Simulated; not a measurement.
# Pr2Fe2O2As2, PBE: a self-consistent calculation at fixed positions

Program: an electronic-structure code (development build), plane waves with its own PAW datasets. The cell matches entry 1521789 of the Crystallography Open Database, at 1.000 times its volume per atom.

## Input

Lengths are in Å, energies in eV and positions fractional. Keys for the starting density, mixing and convergence are left out.

```yaml
crystal:
  lattice:
    - [3.985197, 0.0, 0.0]
    - [0.0, 3.985197, 0.0]
    - [0.0, 0.0, 8.595425]
  atoms:
    - { symbol: Pr, position: [0.25, 0.25, 0.1399] }
    - { symbol: Pr, position: [0.75, 0.75, 0.8601] }
    - { symbol: Fe, position: [0.75, 0.25, 0.5] }
    - { symbol: Fe, position: [0.25, 0.75, 0.5] }
    - { symbol: O, position: [0.75, 0.25, 0.0] }
    - { symbol: O, position: [0.25, 0.75, 0.0] }
    - { symbol: As, position: [0.25, 0.25, 0.6565] }
    - { symbol: As, position: [0.75, 0.75, 0.3435] }
kpoints:
  mp_grid: { grid: [5, 5, 2], shift: [0.0, 0.0, 0.5] }
magnetization:
  spin_polarized: false
scf:
  occupations: { method: fermi_dirac }
  lower_state_search: "off"
hamiltonian:
  pseudopotentials: { kind: paw }
  xc: pbe
basis:
  ecutwfc: 420
```

## Result

- Free energy: -33685.4266 eV per cell, -4210.6783 eV per atom (its zero depends on the PAW datasets)
- Energy extrapolated to zero smearing: -33684.9621 eV per cell
- Valence electrons: 100
- k-points at the start of the run: 6
- Spin: not polarised

Electrons near each atom are the smooth valence density's integral over a sphere (radii in Å: Pr 1.40, Fe 1.40, O 0.95, As 1.40). The spheres may overlap, only waves up to 11 Å⁻¹ are summed, and the values aren't ionic charges.

| Atom | Electrons |
|---|---|
| Pr 1 | 10.49 |
| Pr 2 | 10.49 |
| Fe 3 | 15.81 |
| Fe 4 | 15.81 |
| O 5 | 5.71 |
| O 6 | 5.71 |
| As 7 | 14.31 |
| As 8 | 14.31 |

Long-wave Fourier components of the smooth valence density, as its integral over the cell times exp(-iG·r), in electrons:

| h k l | d, Å | Re | Im |
|---|---|---|---|
| 0 0 1 | 8.595 | -20.0 | 0.00 |
| 0 0 2 | 4.298 | 25.0 | 0.00 |
| 0 1 1 | 3.615 | 7.84 | 0.00 |
| 0 1 -1 | 3.615 | -7.84 | 0.00 |
| 1 0 1 | 3.615 | 7.84 | 0.00 |
| 1 0 -1 | 3.615 | -7.84 | 0.00 |
| 0 1 2 | 2.922 | -28.8 | 0.00 |
| 0 1 -2 | 2.922 | 28.8 | 0.00 |
| 1 0 2 | 2.922 | -28.8 | 0.00 |
| 1 0 -2 | 2.922 | 28.8 | 0.00 |
| 0 0 3 | 2.865 | -3.49 | 0.00 |
| 1 1 0 | 2.818 | 1.23 | 0.00 |
| 1 -1 0 | 2.818 | -1.23 | 0.00 |
| 1 1 1 | 2.678 | -8.70 | 0.00 |

This state isn't known to be the ground state.
